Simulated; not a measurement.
# Li4Pb2Cd2, a composed functional: a self-consistent calculation at fixed positions

Program: an electronic-structure code (development build), plane waves with its own PAW datasets. The cell is a crystal's, with a point defect. It was generated, and needn't be a real material.

## Input

Lengths are in Å, energies in eV and positions fractional. Keys for the starting density, mixing and convergence are left out.

```yaml
crystal:
  lattice:
    - [-3.401944, 6.665268, 3.260171]
    - [3.326718, -0.037453, 3.25985]
    - [3.362428, 3.349458, -0.073164]
  atoms:
    - { symbol: Li, position: [0.251211, 0.781001, 0.568726] }
    - { symbol: Pb, position: [0.788556, 0.207997, 0.47279] }
    - { symbol: Cd, position: [0.001615, 0.042848, 0.002805] }
    - { symbol: Cd, position: [0.510111, 0.506256, 0.992849] }
    - { symbol: Li, position: [0.103475, 0.364607, 0.268473] }
    - { symbol: Li, position: [0.621925, 0.84834, 0.289749] }
    - { symbol: Li, position: [0.364926, 0.1473, 0.744945] }
    - { symbol: Pb, position: [0.910784, 0.658795, 0.672259] }
kpoints:
  mp_grid: { grid: [3, 5, 5], shift: [0.0, 0.5, 0.5] }
magnetization:
  spin_polarized: false
scf:
  occupations: { method: fermi_dirac }
  lower_state_search: "off"
hamiltonian:
  pseudopotentials: { kind: paw }
  xc: { exchange: r2scan, correlation: pbe }
basis:
  ecutwfc: 500
```

## Result

- Free energy: -41192.5271 eV per cell, -5149.0659 eV per atom (its zero depends on the PAW datasets)
- Energy extrapolated to zero smearing: -41192.4851 eV per cell
- Valence electrons: 80
- k-points at the start of the run: 38
- Spin: not polarised

Electrons near each atom are the smooth valence density's integral over a sphere (radii in Å: Li 1.40, Pb 1.40, Cd 1.40). The spheres may overlap, only waves up to 11 Å⁻¹ are summed, and the values aren't ionic charges.

| Atom | Electrons |
|---|---|
| Li 1 | 2.64 |
| Pb 2 | 12.34 |
| Cd 3 | 19.00 |
| Cd 4 | 18.73 |
| Li 5 | 2.91 |
| Li 6 | 2.72 |
| Li 7 | 2.62 |
| Pb 8 | 12.40 |

Long-wave Fourier components of the smooth valence density, as its integral over the cell times exp(-iG·r), in electrons:

| h k l | d, Å | Re | Im |
|---|---|---|---|
| 1 0 0 | 7.705 | 12.0 | 15.3 |
| 1 0 1 | 4.067 | -6.15 | -4.87 |
| 0 1 1 | 4.013 | -9.01 | -4.64 |
| 0 1 0 | 3.988 | -1.74 | -4.31 |
| 0 0 1 | 3.909 | 14.6 | 6.03 |
| 1 -1 0 | 3.853 | 20.7 | 0.48 |
| 2 0 0 | 3.853 | 25.0 | 8.45 |
| 1 1 1 | 3.795 | 19.6 | -13.1 |
| 1 -1 -1 | 3.363 | 23.3 | 1.87 |
| 2 0 1 | 3.350 | 24.4 | -5.67 |
| 1 1 0 | 3.295 | 24.9 | -2.74 |
| 1 0 -1 | 3.099 | -4.60 | -10.4 |
| 2 -1 0 | 3.078 | -3.99 | -4.64 |
| 2 1 1 | 3.009 | 2.80 | -13.1 |

This state isn't known to be the ground state.
